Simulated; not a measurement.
# S2KY, PBE: a self-consistent calculation at fixed positions

Program: an electronic-structure code (development build), plane waves with its own PAW datasets. The cell is a crystal's, with a point defect. It was generated, and needn't be a real material.

## Input

Lengths are in Å, energies in eV and positions fractional. Keys for the starting density, mixing and convergence are left out.

```yaml
crystal:
  lattice:
    - [3.946178, 9.4e-05, -0.00721]
    - [-1.973008, 3.41397, 0.010849]
    - [-0.013133, -2.260836, 7.09049]
  atoms:
    - { symbol: S, position: [0.549149, 0.072697, 0.506693] }
    - { symbol: K, position: [0.058995, 0.098777, 0.037812] }
    - { symbol: "Y", position: [0.208265, 0.405512, 0.7006] }
    - { symbol: S, position: [0.803564, 0.49513, 0.316912] }
kpoints:
  mp_grid: { grid: [5, 6, 3], shift: [0.0, 0.0, 0.5] }
magnetization:
  spin_polarized: false
scf:
  occupations: { method: fermi_dirac }
  lower_state_search: "off"
hamiltonian:
  pseudopotentials: { kind: paw }
  xc: pbe
basis:
  ecutwfc: 420
```

## Result

- Free energy: -7190.4079 eV per cell, -1797.6020 eV per atom (its zero depends on the PAW datasets)
- Energy extrapolated to zero smearing: -7190.3621 eV per cell
- Valence electrons: 32
- k-points at the start of the run: 46
- Spin: not polarised

Electrons near each atom are the smooth valence density's integral over a sphere (radii in Å: S 1.32, K 1.40, Y 1.40). The spheres may overlap, only waves up to 11 Å⁻¹ are summed, and the values aren't ionic charges.

| Atom | Electrons |
|---|---|
| S 1 | 5.46 |
| K 2 | 7.97 |
| Y 3 | 9.03 |
| S 4 | 5.27 |

Long-wave Fourier components of the smooth valence density, as the integral over the cell of the density times exp(-iG·r), in electrons:

| h k l | d, Å | Re | Im |
|---|---|---|---|
| 0 0 1 | 7.095 | -2.61 | 2.42 |
| 0 0 2 | 3.548 | 0.90 | -4.25 |
| 1 -1 0 | 3.376 | 3.01 | 3.45 |
| 1 0 0 | 3.373 | 4.70 | -3.63 |
| 0 1 -1 | 3.369 | 1.99 | 1.89 |
| 0 1 0 | 3.255 | -0.63 | -7.98 |
| 1 0 -1 | 3.254 | -0.44 | -1.34 |
| 1 -1 1 | 3.248 | 0.56 | 2.47 |
| 1 -1 -1 | 2.882 | 12.9 | -0.12 |
| 1 0 1 | 2.874 | 12.1 | -2.60 |
| 0 1 -2 | 2.868 | 13.8 | 0.16 |
| 0 1 1 | 2.669 | 5.61 | -3.23 |
| 1 0 -2 | 2.666 | 5.06 | 3.34 |
| 1 -1 2 | 2.658 | 5.56 | -4.69 |

This state isn't known to be the ground state.
